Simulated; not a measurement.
# Tl4K4O4Hg, PBE: a self-consistent calculation at fixed positions

Program: an electronic-structure code (development build), plane waves with its own PAW datasets. The cell is a crystal's, with a point defect. It was generated, and needn't be a real material.

## Input

Lengths are in Å, energies in eV and positions fractional. Keys for the starting density, mixing and convergence are left out.

```yaml
crystal:
  lattice:
    - [0.002412, 7.340044, -0.000332]
    - [6.521496, -1.832868, 0.000397]
    - [1.810397, 3.670894, -6.109309]
  atoms:
    - { symbol: Tl, position: [0.26135, 0.725866, 0.837387] }
    - { symbol: Tl, position: [0.760275, 0.709737, 0.856038] }
    - { symbol: Tl, position: [0.246097, 0.272031, 0.147786] }
    - { symbol: Tl, position: [0.719065, 0.285876, 0.166344] }
    - { symbol: K, position: [0.238693, 0.234909, 0.662219] }
    - { symbol: K, position: [0.751337, 0.263521, 0.625462] }
    - { symbol: K, position: [0.238148, 0.727158, 0.354613] }
    - { symbol: K, position: [0.780966, 0.749637, 0.332436] }
    - { symbol: O, position: [0.469122, 0.488527, 0.767422] }
    - { symbol: O, position: [0.989579, 0.485007, 0.769182] }
    - { symbol: O, position: [0.002311, 0.504235, 0.256242] }
    - { symbol: O, position: [0.502036, 0.503805, 0.249086] }
    - { symbol: Hg, position: [0.309816, 0.97297, 0.00937] }
kpoints:
  mp_grid: { grid: [3, 3, 3], shift: [0.5, 0.0, 0.0] }
magnetization:
  spin_polarized: false
scf:
  occupations: { method: fermi_dirac, width: 0.0316 }
  lower_state_search: "off"
hamiltonian:
  pseudopotentials: { kind: paw }
  xc: pbe
basis:
  ecutwfc: 420
```

## Result

- Free energy: -68006.3853 eV per cell, -5231.2604 eV per atom (its zero depends on the PAW datasets)
- Energy extrapolated to zero smearing: -68006.3843 eV per cell
- Valence electrons: 132
- k-points at the start of the run: 14
- Spin: not polarised

Electrons near each atom are the smooth valence density's integral over a sphere (radii in Å: Tl 1.40, K 1.40, O 0.95, Hg 1.40). The spheres may overlap, only waves up to 11 Å⁻¹ are summed, and the values aren't ionic charges.

| Atom | Electrons |
|---|---|
| Tl 1 | 11.55 |
| Tl 2 | 11.22 |
| Tl 3 | 11.41 |
| Tl 4 | 11.25 |
| K 5 | 7.90 |
| K 6 | 7.94 |
| K 7 | 8.02 |
| K 8 | 7.90 |
| O 9 | 5.50 |
| O 10 | 5.51 |
| O 11 | 5.53 |
| O 12 | 5.52 |
| Hg 13 | 19.16 |

Long-wave Fourier components of the smooth valence density, as its integral over the cell times exp(-iG·r), in electrons:

| h k l | d, Å | Re | Im |
|---|---|---|---|
| 1 0 1 | 6.326 | -6.48 | -16.3 |
| 0 1 0 | 6.254 | -14.9 | 2.19 |
| 0 0 1 | 6.109 | 25.5 | -2.18 |
| 1 0 0 | 5.902 | -5.64 | -17.3 |
| 1 -1 0 | 5.416 | -8.69 | -18.8 |
| 0 1 1 | 5.164 | 2.91 | 3.80 |
| 1 -1 1 | 4.702 | -7.69 | -14.5 |
| 1 1 1 | 4.230 | -3.28 | -16.0 |
| 0 1 -1 | 3.857 | 18.1 | 3.56 |
| 1 1 0 | 3.664 | -2.97 | -12.9 |
| 1 0 2 | 3.655 | -7.11 | -8.03 |
| 1 -1 -1 | 3.615 | -0.77 | -13.2 |
| 2 0 1 | 3.522 | -19.1 | 9.22 |
| 2 -1 1 | 3.521 | -8.74 | 11.0 |

This state isn't known to be the ground state.
